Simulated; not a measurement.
# Ca3B18, r2SCAN: a self-consistent calculation at fixed positions

Program: an electronic-structure code (development build), plane waves with its own PAW datasets. The cell is a slab in vacuum. It was generated, and needn't be a real material.

## Input

Lengths are in Å, energies in eV and positions fractional. Keys for the starting density, mixing and convergence are left out.

```yaml
crystal:
  lattice:
    - [5.721985, 0.0, 0.0]
    - [0.01864, 4.021201, 0.0]
    - [0.0, 0.0, 16.065876]
  atoms:
    - { symbol: Ca, position: [0.063301, 0.495122, 0.145231] }
    - { symbol: Ca, position: [0.620946, 0.461511, 0.329226] }
    - { symbol: Ca, position: [0.092553, 0.482354, 0.504588] }
    - { symbol: B, position: [0.928507, 0.985648, 0.02003] }
    - { symbol: B, position: [0.443522, 0.996267, 0.198619] }
    - { symbol: B, position: [0.957531, 0.969775, 0.378481] }
    - { symbol: B, position: [0.707217, 0.968956, 0.099281] }
    - { symbol: B, position: [0.241719, 0.995708, 0.275816] }
    - { symbol: B, position: [0.728521, 0.001851, 0.451951] }
    - { symbol: B, position: [0.202094, 0.990965, 0.029109] }
    - { symbol: B, position: [0.7202, 0.995724, 0.20403] }
    - { symbol: B, position: [0.219698, 0.968999, 0.373691] }
    - { symbol: B, position: [0.436692, 0.002022, 0.099836] }
    - { symbol: B, position: [0.928031, 0.945875, 0.276947] }
    - { symbol: B, position: [0.43842, 0.978559, 0.447195] }
    - { symbol: B, position: [0.571995, 0.307665, 0.138238] }
    - { symbol: B, position: [0.066023, 0.290444, 0.321943] }
    - { symbol: B, position: [0.573226, 0.25079, 0.496628] }
    - { symbol: B, position: [0.573609, 0.707003, 0.145002] }
    - { symbol: B, position: [0.080791, 0.700073, 0.320323] }
    - { symbol: B, position: [0.577879, 0.703678, 0.498701] }
kpoints:
  mp_grid: { grid: [3, 5, 1], shift: [0.0, 0.5, 0.0] }
magnetization:
  spin_polarized: false
scf:
  occupations: { method: fermi_dirac }
  lower_state_search: "off"
hamiltonian:
  pseudopotentials: { kind: paw }
  xc: r2scan
basis:
  ecutwfc: 500
```

## Result

- Free energy: -8279.7616 eV per cell, -394.2744 eV per atom (its zero depends on the PAW datasets)
- Energy extrapolated to zero smearing: -8279.7009 eV per cell
- Valence electrons: 84
- k-points at the start of the run: 8
- Spin: not polarised

Electrons near each atom are the smooth valence density's integral over a sphere (radii in Å: Ca 1.40, B 1.15). The spheres may overlap, only waves up to 11 Å⁻¹ are summed, and the values aren't ionic charges.

| Atom | Electrons |
|---|---|
| Ca 1 | 8.39 |
| Ca 2 | 8.44 |
| Ca 3 | 8.32 |
| B 4 | 2.79 |
| B 5 | 4.01 |
| B 6 | 4.07 |
| B 7 | 4.01 |
| B 8 | 3.77 |
| B 9 | 3.70 |
| B 10 | 2.84 |
| B 11 | 3.76 |
| B 12 | 4.10 |
| B 13 | 4.12 |
| B 14 | 3.94 |
| B 15 | 3.75 |
| B 16 | 3.75 |
| B 17 | 3.68 |
| B 18 | 3.39 |
| B 19 | 4.19 |
| B 20 | 4.27 |
| B 21 | 3.16 |

Long-wave Fourier components of the smooth valence density, as its integral over the cell times exp(-iG·r), in electrons:

| h k l | d, Å | Re | Im |
|---|---|---|---|
| 0 0 1 | 16.066 | -11.4 | -47.5 |
| 0 0 2 | 8.033 | 4.53 | -1.82 |
| 1 0 0 | 5.722 | 3.62 | 0.42 |
| 1 0 1 | 5.390 | 2.07 | -0.46 |
| 1 0 -1 | 5.390 | -1.95 | 0.83 |
| 0 0 3 | 5.355 | -10.0 | -10.2 |
| 1 0 2 | 4.660 | 0.57 | -1.90 |
| 1 0 -2 | 4.660 | 2.70 | -3.42 |
| 0 1 0 | 4.021 | 0.49 | -0.14 |
| 0 0 4 | 4.016 | -0.67 | -5.06 |
| 1 0 3 | 3.910 | 2.63 | 3.16 |
| 1 0 -3 | 3.910 | 1.34 | -0.40 |
| 0 1 1 | 3.901 | 6.88 | -0.28 |
| 0 1 -1 | 3.901 | 6.55 | 2.72 |

This state isn't known to be the ground state.
